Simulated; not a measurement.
# Se2Sn2Te4, HSE06: a self-consistent calculation at fixed positions

Program: an electronic-structure code (development build), plane waves with its own PAW datasets. The cell is a known structure type with other elements put in, at an estimated volume. It was generated, and needn't be a real material.

## Input

Lengths are in Å, energies in eV and positions fractional. Keys for the starting density, mixing and convergence are left out.

```yaml
crystal:
  lattice:
    - [-4.268422, 4.268422, 3.608611]
    - [4.268422, -4.268422, 3.608611]
    - [4.268422, 4.268422, -3.608611]
  atoms:
    - { symbol: Se, position: [0.25, 0.25, 0.0] }
    - { symbol: Se, position: [0.75, 0.75, 0.0] }
    - { symbol: Sn, position: [0.75, 0.25, 0.5] }
    - { symbol: Sn, position: [0.25, 0.75, 0.5] }
    - { symbol: Te, position: [0.6813, 0.1813, 0.8626] }
    - { symbol: Te, position: [0.1813, 0.3187, 0.5] }
    - { symbol: Te, position: [0.3187, 0.8187, 0.1374] }
    - { symbol: Te, position: [0.8187, 0.6813, 0.5] }
kpoints:
  mp_grid: { grid: [2, 2, 2], shift: [0, 0, 0] }
magnetization:
  spin_polarized: false
scf:
  occupations: { method: fermi_dirac }
hamiltonian:
  pseudopotentials: { kind: paw }
  xc: hse06
basis:
  ecutwfc: 420
```

## Result

The hybrid ran on the mesh above. Its free energy and density were then corrected to a 3×3×3 mesh, by adding the change that a PBE run showed between the two meshes.

- Free energy: -50932.2546 eV per cell, -6366.5318 eV per atom (its zero depends on the PAW datasets)
- Valence electrons: 124
- k-points at the start of the run: 4
- Spin: not polarised

Electrons near each atom are the smooth valence density's integral over a sphere (radii in Å: Se 1.40, Sn 1.40, Te 1.40). The spheres may overlap, only waves up to 11 Å⁻¹ are summed, and the values aren't ionic charges.

| Atom | Electrons |
|---|---|
| Se 1 | 14.58 |
| Se 2 | 14.58 |
| Sn 3 | 12.17 |
| Sn 4 | 12.17 |
| Te 5 | 13.96 |
| Te 6 | 13.96 |
| Te 7 | 13.96 |
| Te 8 | 13.96 |

Long-wave Fourier components of the smooth valence density, as its integral over the cell times exp(-iG·r), in electrons:

| h k l | d, Å | Re | Im |
|---|---|---|---|
| 0 0 1 | 6.037 | -4.36 | 0.00 |
| 1 -1 0 | 6.037 | -4.36 | 0.00 |
| 1 -1 1 | 4.268 | 15.7 | 0.00 |
| 1 -1 -1 | 4.268 | 15.7 | 0.00 |
| 1 1 -1 | 3.609 | 0.50 | 0.00 |
| 0 1 1 | 3.375 | 28.5 | 0.00 |
| 0 1 -2 | 3.375 | -28.5 | 0.00 |
| 1 0 1 | 3.375 | -28.5 | 0.00 |
| 1 0 -2 | 3.375 | 28.5 | 0.00 |
| 1 -2 0 | 3.375 | -28.5 | 0.00 |
| 1 -2 1 | 3.375 | 28.5 | 0.00 |
| 2 -1 0 | 3.375 | 28.5 | 0.00 |
| 2 -1 -1 | 3.375 | -28.5 | 0.00 |
| 0 2 -1 | 3.097 | -12.3 | 0.00 |

This state isn't known to be the ground state.
